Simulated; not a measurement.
# Co2Se2, a composed functional: a self-consistent calculation at fixed positions

Program: an electronic-structure code (development build), plane waves with its own PAW datasets. The cell is a known structure type with other elements put in, at an estimated volume. It was generated, and needn't be a real material.

## Input

Lengths are in Å, energies in eV and positions fractional. Keys for the starting density, mixing and convergence are left out.

```yaml
crystal:
  lattice:
    - [1.915964, 3.318544, 0.0]
    - [-1.915964, 3.318544, 0.0]
    - [0.0, 0.0, 6.248387]
  atoms:
    - { symbol: Co, position: [0.33333, 0.33334, 0.0], spin: 3.0 }
    - { symbol: Co, position: [0.66666, 0.66667, 0.5], spin: -3.0 }
    - { symbol: Se, position: [0.33333, 0.33334, 0.37679] }
    - { symbol: Se, position: [0.66666, 0.66667, 0.87679] }
kpoints:
  mp_grid: { grid: [5, 5, 3], shift: [0, 0, 0] }
magnetization:
  spin_polarized: true
scf:
  occupations: { method: fermi_dirac, width: 0.0117 }
hamiltonian:
  pseudopotentials: { kind: paw }
  xc:
    exchange: hjs_pbesol
    correlation: pbesol
    exx: { coeff: 0.296, omega: 0.188 }
basis:
  ecutwfc: 420
```

## Result

- Free energy: -21088.6834 eV per cell, -5272.1709 eV per atom (its zero depends on the PAW datasets)
- Energy extrapolated to zero smearing: -21088.6834 eV per cell
- Valence electrons: 66
- k-points at the start of the run: 12
- Spin: collinear
- Total spin moment of the cell: about 0.0 μB

Electrons near each atom are the smooth valence density's integral over a sphere (radii in Å: Co 1.39, Se 1.40). The spheres may overlap, only waves up to 11 Å⁻¹ are summed, and the values aren't ionic charges. The spin moments are the program's own, from other spheres that don't overlap.

| Atom | Electrons | Spin moment, μB |
|---|---|---|
| Co 1 | 16.55 | 2.48 |
| Co 2 | 16.55 | -2.48 |
| Se 3 | 15.41 | -0.06 |
| Se 4 | 15.41 | 0.06 |

Long-wave Fourier components of the smooth valence density, as the integral over the cell of the density times exp(-iG·r), in electrons:

| h k l | d, Å | Re | Im |
|---|---|---|---|
| 0 1 0 | 3.318 | -24.7 | 0.00 |
| 1 0 0 | 3.318 | -24.7 | 0.00 |
| 1 1 0 | 3.318 | -24.7 | 0.00 |
| 0 0 2 | 3.124 | 25.9 | 22.5 |
| 0 1 1 | 2.931 | -13.0 | -8.03 |
| 0 1 -1 | 2.931 | 13.0 | -8.03 |
| 1 0 1 | 2.931 | -13.0 | -8.03 |
| 1 0 -1 | 2.931 | 13.0 | -8.03 |
| 1 1 1 | 2.931 | 13.0 | 8.03 |
| 1 1 -1 | 2.931 | -13.0 | 8.03 |
| 0 1 2 | 2.275 | -10.8 | -8.75 |
| 0 1 -2 | 2.275 | -10.8 | 8.75 |
| 1 0 2 | 2.275 | -10.8 | -8.75 |
| 1 0 -2 | 2.275 | -10.8 | 8.75 |

This state isn't known to be the ground state.
